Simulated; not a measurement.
# CrO2H, B3LYP: a self-consistent calculation at fixed positions

Program: an electronic-structure code (development build), plane waves with its own PAW datasets. The cell is strained, with displaced atoms. It was generated, and needn't be a real material.

## Input

Lengths are in Å, energies in eV and positions fractional. Keys for the starting density, mixing and convergence are left out.

```yaml
crystal:
  lattice:
    - [2.938272, -0.001335, -0.005436]
    - [-1.470292, 2.517856, 0.002497]
    - [-0.007413, -1.678508, 4.452906]
  atoms:
    - { symbol: Cr, position: [0.003494, 0.983567, 0.968904], spin: 3.0 }
    - { symbol: O, position: [0.615805, 0.214616, 0.789785] }
    - { symbol: O, position: [0.392615, 0.803834, 0.206571] }
    - { symbol: H, position: [0.514617, 0.054446, 0.487212] }
kpoints:
  mp_grid: { grid: [4, 5, 2], shift: [0, 0, 0] }
magnetization:
  spin_polarized: true
scf:
  occupations: { method: fermi_dirac, width: 0.0602 }
hamiltonian:
  pseudopotentials: { kind: paw }
  xc: b3lyp
basis:
  ecutwfc: 420
```

## Result

The hybrid ran on the mesh above. Its free energy and density were then corrected to a 7×8×4 mesh, by adding the change that a BLYP run showed between the two meshes.

- Free energy: -4539.6989 eV per cell, -1134.9247 eV per atom (its zero depends on the PAW datasets)
- Valence electrons: 27
- k-points at the start of the run: 22
- Spin: collinear
- Total spin moment of the cell: about 3.0 μB

Electrons near each atom are the smooth valence density's integral over a sphere (radii in Å: Cr 1.40, O 0.95, H 0.66). The spheres may overlap, only waves up to 11 Å⁻¹ are summed, and the values aren't ionic charges. The spin moments are the program's own, from other spheres that don't overlap.

| Atom | Electrons | Spin moment, μB |
|---|---|---|
| Cr 1 | 14.71 | 2.29 |
| O 2 | 5.95 | 0.03 |
| O 3 | 5.85 | 0.02 |
| H 4 | 0.65 | 0.01 |

Long-wave Fourier components of the smooth valence density, as the integral over the cell of the density times exp(-iG·r), in electrons:

| h k l | d, Å | Re | Im |
|---|---|---|---|
| 0 0 1 | 4.453 | 13.1 | 2.12 |
| 1 -1 0 | 2.495 | 1.15 | -1.34 |
| 1 0 0 | 2.491 | 1.74 | 0.03 |
| 0 1 -1 | 2.474 | 1.02 | -0.14 |
| 1 0 -1 | 2.374 | 11.2 | -1.85 |
| 1 -1 1 | 2.371 | 10.6 | 0.75 |
| 0 1 0 | 2.355 | 10.2 | 0.54 |
| 0 0 2 | 2.226 | 1.07 | 2.76 |
| 1 -1 -1 | 2.024 | 2.00 | -2.18 |
| 1 0 1 | 2.017 | 1.81 | 1.22 |
| 0 1 -2 | 2.010 | 2.25 | -1.66 |
| 1 0 -2 | 1.843 | 10.7 | -2.64 |
| 1 -1 2 | 1.837 | 11.0 | 1.79 |
| 0 1 1 | 1.832 | 10.9 | 1.58 |

This state isn't known to be the ground state. The atoms' spin moments are those before the correction to the finer mesh. A hybrid can settle in a wrong state on a partly filled d or f shell, so these values are doubtful.
